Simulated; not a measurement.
# Ta2O5, r2SCAN: a self-consistent calculation at fixed positions

Program: an electronic-structure code (development build), plane waves with its own PAW datasets. The cell is strained, with displaced atoms. It was generated, and needn't be a real material.

## Input

Lengths are in Å, energies in eV and positions fractional. Keys for the starting density, mixing and convergence are left out.

```yaml
crystal:
  lattice:
    - [2.65986228, 2.39878948, 0.00444524]
    - [2.65632314, -2.3948541, 0.03357955]
    - [1.81958912, 0.03585234, -5.61379644]
  atoms:
    - { symbol: Ta, position: [0.2221953, 0.23575477, 0.72023595] }
    - { symbol: Ta, position: [0.76389525, 0.78306877, 0.26455362] }
    - { symbol: O, position: [0.35941832, 0.01976111, 0.06794869] }
    - { symbol: O, position: [0.96989923, 0.62711276, 0.93751853] }
    - { symbol: O, position: [0.76138761, 0.38376239, 0.67742443] }
    - { symbol: O, position: [0.5673881, 0.22499846, 0.33169049] }
    - { symbol: O, position: [0.20982712, 0.79418146, 0.49402627] }
kpoints:
  mp_grid: { grid: [5, 5, 3], shift: [0.0, 0.0, 0.0] }
magnetization:
  spin_polarized: false
scf:
  occupations: { method: tetrahedron }
  lower_state_search: "off"
hamiltonian:
  pseudopotentials: { kind: paw }
  xc: r2scan
basis:
  ecutwfc: 500
```

## Result

- Free energy: -22733.8823 eV per cell, -3247.6975 eV per atom (its zero depends on the PAW datasets)
- Valence electrons: 56
- k-points at the start of the run: 38
- Spin: not polarised

Electrons near each atom are the smooth valence density's integral over a sphere (radii in Å: Ta 1.40, O 0.95). The spheres may overlap, only waves up to 11 Å⁻¹ are summed, and the values aren't ionic charges.

| Atom | Electrons |
|---|---|
| Ta 1 | 11.79 |
| Ta 2 | 11.75 |
| O 3 | 5.74 |
| O 4 | 5.75 |
| O 5 | 6.00 |
| O 6 | 5.98 |
| O 7 | 5.82 |

Long-wave Fourier components of the smooth valence density, as its integral over the cell times exp(-iG·r), in electrons:

| h k l | d, Å | Re | Im |
|---|---|---|---|
| 0 0 1 | 5.626 | -3.21 | -0.36 |
| 0 1 0 | 3.487 | 2.05 | -0.60 |
| 1 0 0 | 3.479 | 0.72 | -0.63 |
| 1 0 1 | 3.294 | 11.2 | 7.37 |
| 0 1 1 | 3.269 | 11.8 | -5.48 |
| 0 0 2 | 2.813 | -5.96 | -0.72 |
| 0 1 -1 | 2.731 | -8.13 | 9.25 |
| 1 0 -1 | 2.709 | -5.23 | -7.21 |
| 1 1 1 | 2.626 | -2.97 | 0.42 |
| 1 1 0 | 2.534 | -8.56 | 0.31 |
| 1 0 2 | 2.463 | -1.15 | -7.83 |
| 0 1 2 | 2.439 | -2.47 | 7.03 |
| 1 -1 0 | 2.397 | -2.69 | -13.1 |
| 1 1 2 | 2.250 | -3.11 | -0.48 |

This state isn't known to be the ground state.
